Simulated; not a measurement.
# B2O6LiCd2, r2SCAN with spin-orbit coupling: a self-consistent calculation at fixed positions

Program: an electronic-structure code (development build), plane waves with its own PAW datasets. The cell is a crystal's, with a point defect. It was generated, and needn't be a real material.

## Input

Lengths are in Å, energies in eV and positions fractional. Keys for the starting density, mixing and convergence are left out.

```yaml
crystal:
  lattice:
    - [1.938178, 3.923947, 2.537428]
    - [5.945029, 0.010502, -0.00145]
    - [-0.030628, 0.131539, -5.084257]
  atoms:
    - { symbol: B, position: [0.198823, 0.733733, 0.930888] }
    - { symbol: B, position: [0.804701, 0.26122, 0.055396] }
    - { symbol: O, position: [0.375729, 0.828267, 0.851307] }
    - { symbol: O, position: [0.645341, 0.178574, 0.141075] }
    - { symbol: O, position: [0.27271, 0.710808, 0.223707] }
    - { symbol: O, position: [0.720218, 0.31831, 0.795528] }
    - { symbol: Li, position: [0.444432, 0.326517, 0.383063] }
    - { symbol: Cd, position: [0.14248, 0.23449, 0.742005] }
    - { symbol: Cd, position: [0.829242, 0.766645, 0.217839] }
    - { symbol: O, position: [0.059948, 0.301965, 0.303359] }
    - { symbol: O, position: [0.965719, 0.678325, 0.724141] }
kpoints:
  mp_grid: { grid: [5, 4, 4], shift: [0.0, 0.0, 0.5] }
magnetization:
  noncollinear: true
  spin_orbit: true
scf:
  occupations: { method: gaussian, width: 0.0853 }
hamiltonian:
  pseudopotentials: { kind: paw_fr }
  xc: r2scan
basis:
  ecutwfc: 500
```

## Result

- Free energy: -20452.9602 eV per cell, -1859.3600 eV per atom (its zero depends on the PAW datasets)
- Energy extrapolated to zero smearing: -20452.9477 eV per cell
- Valence electrons: 85
- k-points at the start of the run: 40
- Spin: spinor wavefunctions, with every site's spin moment under 0.01 μB

Electrons near each atom are the smooth valence density's integral over a sphere (radii in Å: B 1.15, O 0.95, Li 1.40, Cd 1.40). The spheres may overlap, only waves up to 11 Å⁻¹ are summed, and the values aren't ionic charges.

| Atom | Electrons |
|---|---|
| B 1 | 5.69 |
| B 2 | 6.57 |
| O 3 | 5.84 |
| O 4 | 5.96 |
| O 5 | 5.86 |
| O 6 | 6.10 |
| Li 7 | 3.90 |
| Cd 8 | 18.87 |
| Cd 9 | 18.85 |
| O 10 | 5.88 |
| O 11 | 5.87 |

Long-wave Fourier components of the smooth valence density, as its integral over the cell times exp(-iG·r), in electrons:

| h k l | d, Å | Re | Im |
|---|---|---|---|
| 0 1 0 | 5.350 | -0.90 | -2.20 |
| 0 0 1 | 4.340 | 10.3 | -0.76 |
| 1 0 -1 | 4.235 | -23.5 | 1.96 |
| 1 1 0 | 4.188 | -13.5 | -0.90 |
| 1 0 0 | 3.985 | 17.5 | 0.44 |
| 0 1 1 | 3.812 | 24.3 | 4.46 |
| 1 1 -1 | 3.807 | -15.0 | 0.61 |
| 0 1 -1 | 3.054 | -15.2 | 5.28 |
| 1 -1 -1 | 2.983 | -6.29 | 1.16 |
| 1 2 0 | 2.876 | -17.7 | -3.10 |
| 1 -1 0 | 2.684 | 5.10 | 0.50 |
| 0 2 0 | 2.675 | -44.6 | 2.25 |
| 1 1 1 | 2.571 | 21.9 | 1.28 |
| 1 2 -1 | 2.564 | 5.64 | 0.50 |

A later search on this cell and these settings reached a lower state, so the state above isn't the ground state.
